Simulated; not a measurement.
# In2S4Hg2, r2SCAN0: a self-consistent calculation at fixed positions

Program: an electronic-structure code (development build), plane waves with its own PAW datasets. The cell is a known structure type with other elements put in, then strained and with its atoms displaced. It was generated, and needn't be a real material.

## Input

Lengths are in Å, energies in eV and positions fractional. Keys for the starting density, mixing and convergence are left out.

```yaml
crystal:
  lattice:
    - [-3.85638, 3.861656, 3.284786]
    - [3.847356, -3.864708, 3.277738]
    - [3.861131, 3.869459, -3.288387]
  atoms:
    - { symbol: In, position: [0.749402, 0.252076, 0.492117] }
    - { symbol: In, position: [0.243276, 0.743887, 0.503479] }
    - { symbol: S, position: [0.677429, 0.182253, 0.852183] }
    - { symbol: S, position: [0.177113, 0.319871, 0.504644] }
    - { symbol: S, position: [0.330614, 0.838801, 0.163924] }
    - { symbol: S, position: [0.820346, 0.669587, 0.484176] }
    - { symbol: Hg, position: [0.250261, 0.244836, 0.992362] }
    - { symbol: Hg, position: [0.742518, 0.750861, 0.999982] }
kpoints:
  mp_grid: { grid: [2, 2, 2], shift: [0, 0, 0] }
magnetization:
  spin_polarized: false
scf:
  occupations: { method: fermi_dirac }
hamiltonian:
  pseudopotentials: { kind: paw }
  xc: r2scan0
basis:
  ecutwfc: 500
```

## Result

The hybrid ran on the mesh above. Its free energy and density were then corrected to a 4×4×4 mesh, by adding the change that an r2SCAN run showed between the two meshes.

- Free energy: -42497.5324 eV per cell, -5312.1916 eV per atom (its zero depends on the PAW datasets)
- Valence electrons: 90
- k-points at the start of the run: 8
- Spin: not polarised

Electrons near each atom are the smooth valence density's integral over a sphere (radii in Å: In 1.40, S 1.32, Hg 1.40). The spheres may overlap, only waves up to 11 Å⁻¹ are summed, and the values aren't ionic charges.

| Atom | Electrons |
|---|---|
| In 1 | 11.47 |
| In 2 | 11.44 |
| S 3 | 5.21 |
| S 4 | 5.23 |
| S 5 | 5.29 |
| S 6 | 5.28 |
| Hg 7 | 18.37 |
| Hg 8 | 18.39 |

Long-wave Fourier components of the smooth valence density, as its integral over the cell times exp(-iG·r), in electrons:

| h k l | d, Å | Re | Im |
|---|---|---|---|
| 0 0 1 | 5.462 | 8.82 | -0.08 |
| 1 -1 0 | 5.455 | 9.20 | -0.44 |
| 0 1 -1 | 5.005 | 0.43 | 0.08 |
| 1 0 -1 | 5.004 | -2.84 | 0.22 |
| 1 0 0 | 5.001 | -0.66 | 0.14 |
| 0 1 0 | 4.990 | 0.27 | -0.39 |
| 1 -1 1 | 3.866 | 38.7 | 1.47 |
| 1 -1 -1 | 3.854 | 39.5 | -0.63 |
| 1 1 -1 | 3.281 | -30.6 | -0.89 |
| 0 1 -2 | 3.061 | -9.54 | -0.07 |
| 1 0 -2 | 3.058 | 7.96 | 0.29 |
| 2 -1 0 | 3.057 | 5.99 | -0.11 |
| 1 0 1 | 3.056 | -7.23 | 0.34 |
| 1 -2 1 | 3.056 | 7.80 | 0.03 |

This state isn't known to be the ground state.
